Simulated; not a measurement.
# S4Ba2Zr, a composed functional: a self-consistent calculation at fixed positions

Program: an electronic-structure code (development build), plane waves with its own PAW datasets. The cell is a known structure type with other elements put in, at an estimated volume. It was generated, and needn't be a real material.

## Input

Lengths are in Å, energies in eV and positions fractional. Keys for the starting density, mixing and convergence are left out.

```yaml
crystal:
  lattice:
    - [0.0, 4.789412, 0.0]
    - [4.789412, 0.0, 0.0]
    - [2.394706, 2.394706, -7.738583]
  atoms:
    - { symbol: S, position: [0.172, 0.172, 0.656] }
    - { symbol: S, position: [0.828, 0.828, 0.344] }
    - { symbol: Ba, position: [0.3524, 0.3524, 0.2952] }
    - { symbol: Ba, position: [0.6476, 0.6476, 0.7048] }
    - { symbol: Zr, position: [0.0, 0.0, 0.0] }
    - { symbol: S, position: [0.5, 0.0, 0.0] }
    - { symbol: S, position: [0.0, 0.5, 0.0] }
kpoints:
  mp_grid: { grid: [4, 4, 3], shift: [0.5, 0.5, 0.0] }
magnetization:
  spin_polarized: false
scf:
  occupations: { method: methfessel_paxton, width: 0.2296 }
  lower_state_search: "off"
hamiltonian:
  pseudopotentials: { kind: paw }
  xc: { exchange: { b88: 0.12, pbe: 0.88 }, correlation: lyp }
basis:
  ecutwfc: 420
```

## Result

- Free energy: -19706.2084 eV per cell, -2815.1726 eV per atom (its zero depends on the PAW datasets)
- Energy extrapolated to zero smearing: -19706.2084 eV per cell
- Valence electrons: 56
- k-points at the start of the run: 16
- Spin: not polarised

Electrons near each atom are the smooth valence density's integral over a sphere (radii in Å: S 1.32, Ba 1.40, Zr 1.40). The spheres may overlap, only waves up to 11 Å⁻¹ are summed, and the values aren't ionic charges.

| Atom | Electrons |
|---|---|
| S 1 | 5.39 |
| S 2 | 5.39 |
| Ba 3 | 7.38 |
| Ba 4 | 7.38 |
| Zr 5 | 10.26 |
| S 6 | 5.61 |
| S 7 | 5.61 |

Long-wave Fourier components of the smooth valence density, as its integral over the cell times exp(-iG·r), in electrons:

| h k l | d, Å | Re | Im |
|---|---|---|---|
| 0 0 1 | 7.739 | 10.6 | 0.00 |
| 0 1 0 | 4.575 | 5.39 | 0.00 |
| 0 1 1 | 4.575 | 5.39 | 0.00 |
| 1 0 0 | 4.575 | 5.39 | 0.00 |
| 1 0 1 | 4.575 | 5.39 | 0.00 |
| 0 0 2 | 3.869 | 3.73 | 0.00 |
| 0 1 2 | 3.510 | 8.29 | 0.00 |
| 0 1 -1 | 3.510 | 8.29 | 0.00 |
| 1 0 2 | 3.510 | 8.29 | 0.00 |
| 1 0 -1 | 3.510 | 8.29 | 0.00 |
| 1 1 1 | 3.387 | 15.1 | 0.00 |
| 1 -1 0 | 3.387 | 15.1 | 0.00 |
| 1 1 0 | 3.103 | -4.93 | 0.00 |
| 1 1 2 | 3.103 | -4.93 | 0.00 |

This state isn't known to be the ground state.
